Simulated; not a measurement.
# K2Cl2, a composed functional: a self-consistent calculation at fixed positions

Program: an electronic-structure code (development build), plane waves with its own PAW datasets. The cell is strained, with displaced atoms. It was generated, and needn't be a real material.

## Input

Lengths are in Å, energies in eV and positions fractional. Keys for the starting density, mixing and convergence are left out.

```yaml
crystal:
  lattice:
    - [-3.285517, 2.8e-05, 3.286406]
    - [3.28544, 0.000568, 3.28633]
    - [0.000539, 6.570626, 0.000596]
  atoms:
    - { symbol: K, position: [0.060031, 0.047109, 0.996671] }
    - { symbol: K, position: [0.527969, 0.406154, 0.510194] }
    - { symbol: Cl, position: [0.031871, 0.983118, 0.484774] }
    - { symbol: Cl, position: [0.465359, 0.568792, 0.991839] }
kpoints:
  mp_grid: { grid: [4, 4, 3], shift: [0.5, 0.5, 0.5] }
magnetization:
  spin_polarized: false
scf:
  occupations: { method: fermi_dirac, width: 0.0346 }
  lower_state_search: "off"
hamiltonian:
  pseudopotentials: { kind: paw }
  xc: { exchange: r2scan, correlation: pbe }
basis:
  ecutwfc: 500
```

## Result

- Free energy: -5261.0968 eV per cell, -1315.2742 eV per atom (its zero depends on the PAW datasets)
- Energy extrapolated to zero smearing: -5261.0968 eV per cell
- Valence electrons: 32
- k-points at the start of the run: 24
- Spin: not polarised

Electrons near each atom are the smooth valence density's integral over a sphere (radii in Å: K 1.40, Cl 1.28). The spheres may overlap, only waves up to 11 Å⁻¹ are summed, and the values aren't ionic charges.

| Atom | Electrons |
|---|---|
| K 1 | 7.82 |
| K 2 | 7.81 |
| Cl 3 | 6.25 |
| Cl 4 | 6.25 |

Long-wave Fourier components of the smooth valence density, as its integral over the cell times exp(-iG·r), in electrons:

| h k l | d, Å | Re | Im |
|---|---|---|---|
| 0 0 1 | 6.571 | 0.04 | 0.36 |
| 1 0 0 | 4.647 | -0.34 | -3.60 |
| 0 1 0 | 4.647 | 1.31 | -2.79 |
| 0 1 1 | 3.794 | 2.00 | 2.21 |
| 1 0 1 | 3.794 | 2.27 | -4.31 |
| 1 0 -1 | 3.794 | 2.38 | -2.42 |
| 0 1 -1 | 3.794 | 1.61 | 3.95 |
| 1 1 0 | 3.286 | 17.3 | -2.46 |
| 1 -1 0 | 3.285 | 16.5 | -2.97 |
| 0 0 2 | 3.285 | 18.9 | 0.72 |
| 1 1 1 | 2.939 | -0.76 | -5.25 |
| 1 1 -1 | 2.939 | -0.65 | -5.71 |
| 1 -1 -1 | 2.939 | 0.82 | 5.97 |
| 1 -1 1 | 2.938 | 0.87 | 6.32 |

This state isn't known to be the ground state.
